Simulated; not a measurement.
# CoSF3, a composed functional: a self-consistent calculation at fixed positions

Program: an electronic-structure code (development build), plane waves with its own PAW datasets. The cell is a known structure type with other elements put in, at an estimated volume. It was generated, and needn't be a real material.

## Input

Lengths are in Å, energies in eV and positions fractional. Keys for the starting density, mixing and convergence are left out.

```yaml
crystal:
  lattice:
    - [3.85325847, 0.0, 0.0]
    - [0.0, 3.85325847, 0.0]
    - [0.0, 0.0, 3.85325847]
  atoms:
    - { symbol: Co, position: [0.0, 0.0, 0.0], spin: 3.0 }
    - { symbol: S, position: [0.5, 0.5, 0.5], spin: 0.0 }
    - { symbol: F, position: [0.5, 0.0, 0.0], spin: 0.0 }
    - { symbol: F, position: [0.0, 0.5, 0.0], spin: 0.0 }
    - { symbol: F, position: [0.0, 0.0, 0.5], spin: 0.0 }
kpoints:
  mp_grid: { grid: [5, 5, 5], shift: [0, 0, 0] }
magnetization:
  spin_polarized: true
scf:
  occupations: { method: fermi_dirac }
hamiltonian:
  pseudopotentials: { kind: paw }
  xc:
    exchange: pbe
    correlation: pbe
    exx: { coeff: 0.482, omega: 0.106 }
basis:
  ecutwfc: 420
```

## Result

- Free energy: -8448.6031 eV per cell, -1689.7206 eV per atom (its zero depends on the PAW datasets)
- Energy extrapolated to zero smearing: -8448.6031 eV per cell
- Valence electrons: 44
- k-points at the start of the run: 10
- Spin: collinear
- Total spin moment of the cell: about 6.0 μB

Electrons near each atom are the smooth valence density's integral over a sphere (radii in Å: Co 1.39, S 1.32, F 0.96). The spheres may overlap, only waves up to 11 Å⁻¹ are summed, and the values aren't ionic charges. The spin moments are the program's own, from other spheres that don't overlap.

| Atom | Electrons | Spin moment, μB |
|---|---|---|
| Co 1 | 17.25 | 2.65 |
| S 2 | 4.44 | 2.20 |
| F 3 | 6.84 | 0.17 |
| F 4 | 6.84 | 0.17 |
| F 5 | 6.84 | 0.17 |

Long-wave Fourier components of the smooth valence density, as its integral over the cell times exp(-iG·r), in electrons:

| h k l | d, Å | Re | Im |
|---|---|---|---|
| 0 0 1 | 3.853 | 16.6 | 0.00 |
| 0 1 0 | 3.853 | 16.6 | 0.00 |
| 1 0 0 | 3.853 | 16.6 | 0.00 |
| 0 1 1 | 2.725 | 8.63 | 0.00 |
| 0 1 -1 | 2.725 | 8.55 | 0.00 |
| 1 0 1 | 2.725 | 8.55 | 0.00 |
| 1 0 -1 | 2.725 | 8.63 | 0.00 |
| 1 1 0 | 2.725 | 8.55 | 0.00 |
| 1 -1 0 | 2.725 | 8.63 | 0.00 |
| 1 1 1 | 2.225 | -4.18 | 0.00 |
| 1 1 -1 | 2.225 | -4.18 | 0.00 |
| 1 -1 1 | 2.225 | -4.18 | 0.00 |
| 1 -1 -1 | 2.225 | -4.13 | 0.00 |
| 0 0 2 | 1.927 | 21.7 | 0.00 |

This state isn't known to be the ground state.
